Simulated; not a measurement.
# N7CGe6, r2SCAN: a self-consistent calculation at fixed positions

Program: an electronic-structure code (development build), plane waves with its own PAW datasets. The cell is a crystal's, with a point defect. It was generated, and needn't be a real material.

## Input

Lengths are in Å, energies in eV and positions fractional. Keys for the starting density, mixing and convergence are left out.

```yaml
crystal:
  lattice:
    - [-3.366245, 3.361543, 3.348876]
    - [3.431909, -3.449153, 3.502151]
    - [3.443263, 3.526171, -3.436487]
  atoms:
    - { symbol: "N", position: [0.554532, 0.55183, 0.580713] }
    - { symbol: C, position: [0.443116, 0.494135, 0.00151] }
    - { symbol: "N", position: [0.489944, 0.984363, 0.935486] }
    - { symbol: "N", position: [0.00147, 0.443837, 0.492425] }
    - { symbol: "N", position: [0.92604, 0.511624, 0.009017] }
    - { symbol: "N", position: [0.040993, 0.085727, 0.050715] }
    - { symbol: "N", position: [0.994115, 0.931563, 0.50662] }
    - { symbol: "N", position: [0.504056, 0.00485, 0.4404] }
    - { symbol: Ge, position: [0.289523, 0.136247, 0.891709] }
    - { symbol: Ge, position: [0.882446, 0.253719, 0.160961] }
    - { symbol: Ge, position: [0.735594, 0.376724, 0.646349] }
    - { symbol: Ge, position: [0.604547, 0.733603, 0.375789] }
    - { symbol: Ge, position: [0.106567, 0.856748, 0.249731] }
    - { symbol: Ge, position: [0.403258, 0.647161, 0.748544] }
kpoints:
  mp_grid: { grid: [4, 4, 4], shift: [0.0, 0.5, 0.5] }
magnetization:
  spin_polarized: false
scf:
  occupations: { method: fermi_dirac, width: 0.1349 }
  lower_state_search: "off"
hamiltonian:
  pseudopotentials: { kind: paw }
  xc: r2scan
basis:
  ecutwfc: 500
```

## Result

- Free energy: -28757.9427 eV per cell, -2054.1388 eV per atom (its zero depends on the PAW datasets)
- Energy extrapolated to zero smearing: -28757.8742 eV per cell
- Valence electrons: 123
- k-points at the start of the run: 32
- Spin: not polarised

Electrons near each atom are the smooth valence density's integral over a sphere (radii in Å: N 1.02, C 1.06, Ge 1.40). The spheres may overlap, only waves up to 11 Å⁻¹ are summed, and the values aren't ionic charges.

| Atom | Electrons |
|---|---|
| N 1 | 5.43 |
| C 2 | 4.01 |
| N 3 | 5.34 |
| N 4 | 5.16 |
| N 5 | 5.16 |
| N 6 | 5.09 |
| N 7 | 5.04 |
| N 8 | 5.10 |
| Ge 9 | 14.24 |
| Ge 10 | 14.69 |
| Ge 11 | 14.17 |
| Ge 12 | 13.94 |
| Ge 13 | 14.07 |
| Ge 14 | 14.73 |

Long-wave Fourier components of the smooth valence density, as its integral over the cell times exp(-iG·r), in electrons:

| h k l | d, Å | Re | Im |
|---|---|---|---|
| 0 0 1 | 4.920 | -0.98 | -0.90 |
| 0 1 -1 | 4.919 | 3.00 | -1.93 |
| 0 1 0 | 4.899 | -1.34 | 1.36 |
| 1 -1 0 | 4.810 | -0.94 | -1.69 |
| 1 0 -1 | 4.804 | 1.12 | 7.08 |
| 1 0 0 | 4.794 | -3.96 | 2.44 |
| 1 -1 1 | 3.442 | 2.21 | -1.86 |
| 1 -1 -1 | 3.436 | -3.63 | -3.91 |
| 1 1 -1 | 3.424 | -6.62 | 1.09 |
| 0 1 -2 | 2.844 | 19.2 | -27.8 |
| 0 1 1 | 2.833 | 15.9 | -29.0 |
| 0 2 -1 | 2.832 | -14.6 | -30.0 |
| 1 0 -2 | 2.820 | -17.2 | 23.5 |
| 1 -2 1 | 2.820 | -14.7 | 36.0 |

This state isn't known to be the ground state.
